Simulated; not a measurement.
# NaIO3, PBE: a self-consistent calculation at fixed positions

Program: an electronic-structure code (development build), plane waves with its own PAW datasets. The cell is strained, with displaced atoms. It was generated, and needn't be a real material.

## Input

Lengths are in Å, energies in eV and positions fractional. Keys for the starting density, mixing and convergence are left out.

```yaml
crystal:
  lattice:
    - [2.881978, 3.14689, 0.011867]
    - [2.868036, -3.134305, 0.045242]
    - [-0.040225, 0.02122, -4.076496]
  atoms:
    - { symbol: Na, position: [0.997082, 0.997874, 0.99731] }
    - { symbol: I, position: [0.496102, 0.491907, 0.513508] }
    - { symbol: O, position: [0.001649, 0.997792, 0.499216] }
    - { symbol: O, position: [0.496325, 0.999754, 0.005519] }
    - { symbol: O, position: [0.993717, 0.499761, 0.004544] }
kpoints:
  mp_grid: { grid: [4, 4, 5], shift: [0.5, 0.0, 0.5] }
magnetization:
  spin_polarized: false
scf:
  occupations: { method: fermi_dirac }
  lower_state_search: "off"
hamiltonian:
  pseudopotentials: { kind: paw }
  xc: pbe
basis:
  ecutwfc: 420
```

## Result

- Free energy: -10690.2898 eV per cell, -2138.0580 eV per atom (its zero depends on the PAW datasets)
- Energy extrapolated to zero smearing: -10690.1452 eV per cell
- Valence electrons: 44
- k-points at the start of the run: 40
- Spin: not polarised

Electrons near each atom are the smooth valence density's integral over a sphere (radii in Å: Na 1.40, I 1.40, O 0.95). The spheres may overlap, only waves up to 11 Å⁻¹ are summed, and the values aren't ionic charges.

| Atom | Electrons |
|---|---|
| Na 1 | 9.21 |
| I 2 | 14.51 |
| O 3 | 5.31 |
| O 4 | 5.29 |
| O 5 | 5.29 |

Long-wave Fourier components of the smooth valence density, as the integral over the cell of the density times exp(-iG·r), in electrons:

| h k l | d, Å | Re | Im |
|---|---|---|---|
| 1 0 0 | 4.250 | 0.29 | -0.14 |
| 0 1 0 | 4.231 | 0.33 | -0.46 |
| 0 0 1 | 4.076 | 0.43 | 0.81 |
| 1 -1 0 | 3.140 | 12.6 | -0.62 |
| 0 1 -1 | 2.968 | 12.1 | 1.30 |
| 1 0 -1 | 2.953 | 12.1 | 1.19 |
| 1 0 1 | 2.931 | 12.1 | -0.23 |
| 0 1 1 | 2.904 | 12.0 | -0.24 |
| 1 1 0 | 2.875 | 11.9 | 0.67 |
| 1 -1 1 | 2.501 | -13.5 | 1.15 |
| 1 -1 -1 | 2.475 | -13.3 | -0.91 |
| 1 1 -1 | 2.371 | -12.6 | -1.63 |
| 1 1 1 | 2.327 | -12.4 | 0.32 |
| 2 0 0 | 2.125 | 22.0 | 0.87 |

This state isn't known to be the ground state.
